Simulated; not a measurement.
# Ba2Ga2Li2, a composed functional: a self-consistent calculation at fixed positions

Program: an electronic-structure code (development build), plane waves with its own PAW datasets. The cell is a known structure type with other elements put in, then strained and with its atoms displaced. It was generated, and needn't be a real material.

## Input

Lengths are in Å, energies in eV and positions fractional. Keys for the starting density, mixing and convergence are left out.

```yaml
crystal:
  lattice:
    - [4.631028, 0.011227, 0.020874]
    - [-2.305791, 4.023398, -0.021654]
    - [0.038413, -0.023836, 8.509738]
  atoms:
    - { symbol: Ba, position: [0.044705, 0.007996, 0.984072] }
    - { symbol: Ba, position: [0.990012, 0.981846, 0.519292] }
    - { symbol: Ga, position: [0.644302, 0.327654, 0.248869] }
    - { symbol: Ga, position: [0.393847, 0.648288, 0.771163] }
    - { symbol: Li, position: [0.417179, 0.709197, 0.257012] }
    - { symbol: Li, position: [0.589062, 0.299624, 0.765775] }
kpoints:
  mp_grid: { grid: [5, 5, 2], shift: [0.5, 0.5, 0.0] }
magnetization:
  spin_polarized: false
scf:
  occupations: { method: cold, width: 0.0404 }
  lower_state_search: "off"
hamiltonian:
  pseudopotentials: { kind: paw }
  xc:
    exchange: { pbe: { weight: 1.0, kappa: 0.78, mu: 0.2427 } }
    correlation: pbe
basis:
  ecutwfc: 420
```

## Result

- Free energy: -19939.0102 eV per cell, -3323.1684 eV per atom (its zero depends on the PAW datasets)
- Energy extrapolated to zero smearing: -19939.0089 eV per cell
- Valence electrons: 52
- k-points at the start of the run: 26
- Spin: not polarised

Electrons near each atom are the smooth valence density's integral over a sphere (radii in Å: Ba 1.40, Ga 1.40, Li 1.40). The spheres may overlap, only waves up to 11 Å⁻¹ are summed, and the values aren't ionic charges.

| Atom | Electrons |
|---|---|
| Ba 1 | 7.44 |
| Ba 2 | 7.40 |
| Ga 3 | 11.86 |
| Ga 4 | 12.01 |
| Li 5 | 2.79 |
| Li 6 | 2.98 |

Long-wave Fourier components of the smooth valence density, as its integral over the cell times exp(-iG·r), in electrons:

| h k l | d, Å | Re | Im |
|---|---|---|---|
| 0 0 1 | 8.509 | 1.93 | 1.79 |
| 0 0 2 | 4.255 | -14.7 | 3.09 |
| 0 1 0 | 4.029 | -1.88 | -0.49 |
| 1 0 0 | 4.024 | -8.20 | 0.72 |
| 1 -1 0 | 4.007 | 4.75 | -0.58 |
| 0 1 -1 | 3.649 | 12.1 | 0.34 |
| 1 0 1 | 3.644 | 10.7 | -2.79 |
| 1 -1 1 | 3.640 | -15.2 | 4.99 |
| 0 1 1 | 3.634 | -13.7 | -0.36 |
| 1 0 -1 | 3.630 | -13.3 | -1.50 |
| 1 -1 -1 | 3.610 | 14.7 | -4.61 |
| 0 1 -2 | 2.934 | 18.4 | 2.75 |
| 1 -1 2 | 2.932 | 8.93 | -1.68 |
| 1 0 2 | 2.931 | 23.4 | -4.81 |

This state isn't known to be the ground state.
